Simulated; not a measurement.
# Cl4Ru, a composed functional: a self-consistent calculation at fixed positions

Program: an electronic-structure code (development build), plane waves with its own PAW datasets. The cell is a known structure type with other elements put in, then strained and with its atoms displaced. It was generated, and needn't be a real material.

## Input

Lengths are in Å, energies in eV and positions fractional. Keys for the starting density, mixing and convergence are left out.

```yaml
crystal:
  lattice:
    - [3.844913, 4.053951, -0.054298]
    - [3.81107, -4.021722, -0.0524]
    - [0.047906, 0.000812, -3.489457]
  atoms:
    - { symbol: Cl, position: [0.194323, 0.843957, 0.494203] }
    - { symbol: Cl, position: [0.768356, 0.233801, 0.539841] }
    - { symbol: Ru, position: [0.935772, 0.003898, 0.983088] }
    - { symbol: Cl, position: [0.309955, 0.321339, 0.991791] }
    - { symbol: Cl, position: [0.74018, 0.689897, 0.960821] }
kpoints:
  mp_grid: { grid: [2, 2, 4], shift: [0, 0, 0] }
magnetization:
  spin_polarized: false
scf:
  occupations: { method: fermi_dirac }
hamiltonian:
  pseudopotentials: { kind: paw }
  xc:
    exchange: pbe
    correlation: pbe
    exx: { coeff: 0.266, omega: 0.148 }
basis:
  ecutwfc: 420
```

## Result

The hybrid ran on the mesh above. Its free energy and density were then corrected to a 3×3×5 mesh, by adding the change that a PBE run showed between the two meshes.

- Free energy: -10201.4855 eV per cell, -2040.2971 eV per atom (its zero depends on the PAW datasets)
- Valence electrons: 44
- k-points at the start of the run: 12
- Spin: not polarised

Electrons near each atom are the smooth valence density's integral over a sphere (radii in Å: Cl 1.28, Ru 1.40). The spheres may overlap, only waves up to 11 Å⁻¹ are summed, and the values aren't ionic charges.

| Atom | Electrons |
|---|---|
| Cl 1 | 6.20 |
| Cl 2 | 6.26 |
| Ru 3 | 15.29 |
| Cl 4 | 6.13 |
| Cl 5 | 6.44 |

Long-wave Fourier components of the smooth valence density, as the integral over the cell of the density times exp(-iG·r), in electrons:

| h k l | d, Å | Re | Im |
|---|---|---|---|
| 1 0 0 | 5.579 | 12.5 | 5.72 |
| 0 1 0 | 5.532 | 12.5 | -1.20 |
| 1 -1 0 | 4.038 | 12.6 | 0.95 |
| 1 1 0 | 3.827 | 12.0 | 4.72 |
| 0 0 1 | 3.489 | 10.5 | 3.23 |
| 1 0 1 | 2.985 | 3.55 | 4.67 |
| 0 1 1 | 2.978 | 4.83 | 0.88 |
| 1 0 -1 | 2.931 | 7.45 | 2.74 |
| 0 1 -1 | 2.925 | 4.06 | -0.47 |
| 2 0 0 | 2.789 | -4.60 | 6.97 |
| 0 2 0 | 2.766 | 0.54 | 2.07 |
| 1 -1 1 | 2.640 | 16.9 | 5.48 |
| 1 -1 -1 | 2.639 | 17.5 | 3.55 |
| 1 1 1 | 2.614 | -2.26 | 5.46 |

This state isn't known to be the ground state.
